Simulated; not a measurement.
# C2OBH7, PBE: a self-consistent calculation at fixed positions

Program: an electronic-structure code (development build), plane waves with its own PAW datasets. The system is an isolated atom, molecule or cluster in a periodic box.

## Input

Lengths are in Å, energies in eV and positions fractional. Keys for the starting density, mixing and convergence are left out.

```yaml
crystal:
  lattice:
    - [10.900919, 0.0, 0.0]
    - [0.0, 12.783048, 0.0]
    - [0.0, 0.0, 10.990601]
  atoms:
    - { symbol: C, position: [0.461216204, 0.612795386, 0.566337854] }
    - { symbol: C, position: [0.539350288, 0.560253989, 0.471219245] }
    - { symbol: O, position: [0.537098302, 0.447972918, 0.491210383] }
    - { symbol: B, position: [0.428649907, 0.393614394, 0.456676946] }
    - { symbol: H, position: [0.390983972, 0.558460887, 0.600209338] }
    - { symbol: H, position: [0.406162356, 0.68279877, 0.516795871] }
    - { symbol: H, position: [0.517767075, 0.637071547, 0.631066728] }
    - { symbol: H, position: [0.628031486, 0.581464959, 0.474242495] }
    - { symbol: H, position: [0.503951702, 0.564524568, 0.385339281] }
    - { symbol: H, position: [0.371968514, 0.432675425, 0.368933272] }
    - { symbol: H, position: [0.395593545, 0.31720123, 0.497792831] }
kpoints:
  mp_grid: { grid: [1, 1, 1], shift: [0.0, 0.0, 0.0] }
magnetization:
  spin_polarized: false
scf:
  occupations: { method: fermi_dirac }
  lower_state_search: "off"
hamiltonian:
  pseudopotentials: { kind: paw }
  xc: pbe
basis:
  ecutwfc: 420
```

## Result

- Free energy: -1336.2564 eV per cell, -121.4779 eV per atom (its zero depends on the PAW datasets)
- Energy extrapolated to zero smearing: -1336.2564 eV per cell
- Valence electrons: 24
- k-points at the start of the run: 1
- Spin: not polarised

Electrons near each atom are the smooth valence density's integral over a sphere (radii in Å: C 1.06, O 0.95, B 1.15, H 0.66). The spheres may overlap, only waves up to 11 Å⁻¹ are summed, and the values aren't ionic charges.

| Atom | Electrons |
|---|---|
| C 1 | 4.66 |
| C 2 | 4.91 |
| O 3 | 5.89 |
| B 4 | 3.70 |
| H 5 | 0.86 |
| H 6 | 0.75 |
| H 7 | 1.01 |
| H 8 | 1.00 |
| H 9 | 0.99 |
| H 10 | 0.76 |
| H 11 | 0.84 |

Long-wave Fourier components of the smooth valence density, as its integral over the cell times exp(-iG·r), in electrons:

| h k l | d, Å | Re | Im |
|---|---|---|---|
| 0 1 0 | 12.783 | -19.4 | 1.71 |
| 0 0 1 | 10.991 | -21.6 | -0.35 |
| 1 0 0 | 10.901 | -21.3 | -1.45 |
| 0 1 1 | 8.334 | 15.3 | -0.54 |
| 0 1 -1 | 8.334 | 19.5 | -1.93 |
| 1 1 0 | 8.294 | 16.7 | -1.31 |
| 1 -1 0 | 8.294 | 17.8 | 2.16 |
| 1 0 1 | 7.740 | 19.3 | 1.08 |
| 1 0 -1 | 7.740 | 18.9 | 0.83 |
| 1 1 1 | 6.621 | -13.5 | 1.60 |
| 1 1 -1 | 6.621 | -16.8 | 0.84 |
| 1 -1 1 | 6.621 | -17.9 | -2.62 |
| 1 -1 -1 | 6.621 | -14.1 | 0.06 |
| 0 2 0 | 6.391 | 9.15 | -2.19 |

This state isn't known to be the ground state.
